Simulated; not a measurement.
# Ba4Be4Zn2, a composed functional: a self-consistent calculation at fixed positions

Program: an electronic-structure code (development build), plane waves with its own PAW datasets. The cell is a known structure type with other elements put in, at an estimated volume. It was generated, and needn't be a real material.

## Input

Lengths are in Å, energies in eV and positions fractional. Keys for the starting density, mixing and convergence are left out.

```yaml
crystal:
  lattice:
    - [0.0, 0.0, 6.195238]
    - [6.259472, -3.181079, 3.097619]
    - [6.259472, 3.181079, -3.097619]
  atoms:
    - { symbol: Ba, position: [0.29327, 0.07086, 0.6574] }
    - { symbol: Ba, position: [0.70673, 0.92914, 0.3426] }
    - { symbol: Ba, position: [0.20673, 0.6574, 0.07086] }
    - { symbol: Ba, position: [0.79327, 0.3426, 0.92914] }
    - { symbol: Be, position: [0.28871, 0.82502, 0.40244] }
    - { symbol: Be, position: [0.71129, 0.17498, 0.59756] }
    - { symbol: Be, position: [0.21129, 0.40244, 0.82502] }
    - { symbol: Be, position: [0.78871, 0.59756, 0.17498] }
    - { symbol: Zn, position: [0.25, 0.5, 0.5] }
    - { symbol: Zn, position: [0.75, 0.5, 0.5] }
kpoints:
  mp_grid: { grid: [4, 3, 3], shift: [0.5, 0.0, 0.0] }
magnetization:
  spin_polarized: false
scf:
  occupations: { method: cold, width: 0.0196 }
  lower_state_search: "off"
hamiltonian:
  pseudopotentials: { kind: paw }
  xc: { exchange: { rpbe: 0.52, b88: 0.48 }, correlation: lyp }
basis:
  ecutwfc: 420
```

## Result

- Free energy: -30863.3918 eV per cell, -3086.3392 eV per atom (its zero depends on the PAW datasets)
- Energy extrapolated to zero smearing: -30863.3916 eV per cell
- Valence electrons: 72
- k-points at the start of the run: 12
- Spin: not polarised

Electrons near each atom are the smooth valence density's integral over a sphere (radii in Å: Ba 1.40, Be 1.31, Zn 1.40). The spheres may overlap, only waves up to 11 Å⁻¹ are summed, and the values aren't ionic charges.

| Atom | Electrons |
|---|---|
| Ba 1 | 7.48 |
| Ba 2 | 7.48 |
| Ba 3 | 7.48 |
| Ba 4 | 7.48 |
| Be 5 | 1.65 |
| Be 6 | 1.65 |
| Be 7 | 1.65 |
| Be 8 | 1.65 |
| Zn 9 | 11.50 |
| Zn 10 | 11.50 |

Long-wave Fourier components of the smooth valence density, as its integral over the cell times exp(-iG·r), in electrons:

| h k l | d, Å | Re | Im |
|---|---|---|---|
| 0 1 1 | 6.260 | 18.7 | 0.00 |
| 0 0 1 | 5.672 | -17.6 | 0.00 |
| 0 1 0 | 5.672 | -17.6 | 0.00 |
| 1 0 -2 | 3.621 | 14.1 | 0.00 |
| 1 1 1 | 3.621 | 14.2 | 0.00 |
| 1 2 0 | 3.621 | -14.1 | 0.00 |
| 1 -1 -1 | 3.621 | -14.2 | 0.00 |
| 0 1 2 | 3.489 | -21.9 | 0.00 |
| 0 2 1 | 3.489 | -21.9 | 0.00 |
| 0 1 -1 | 3.181 | 1.76 | 0.00 |
| 0 2 2 | 3.130 | 0.40 | 0.00 |
| 2 1 -1 | 3.098 | -0.32 | 0.00 |
| 0 0 2 | 2.836 | 17.6 | 0.00 |
| 0 2 0 | 2.836 | 17.6 | 0.00 |

This state isn't known to be the ground state.
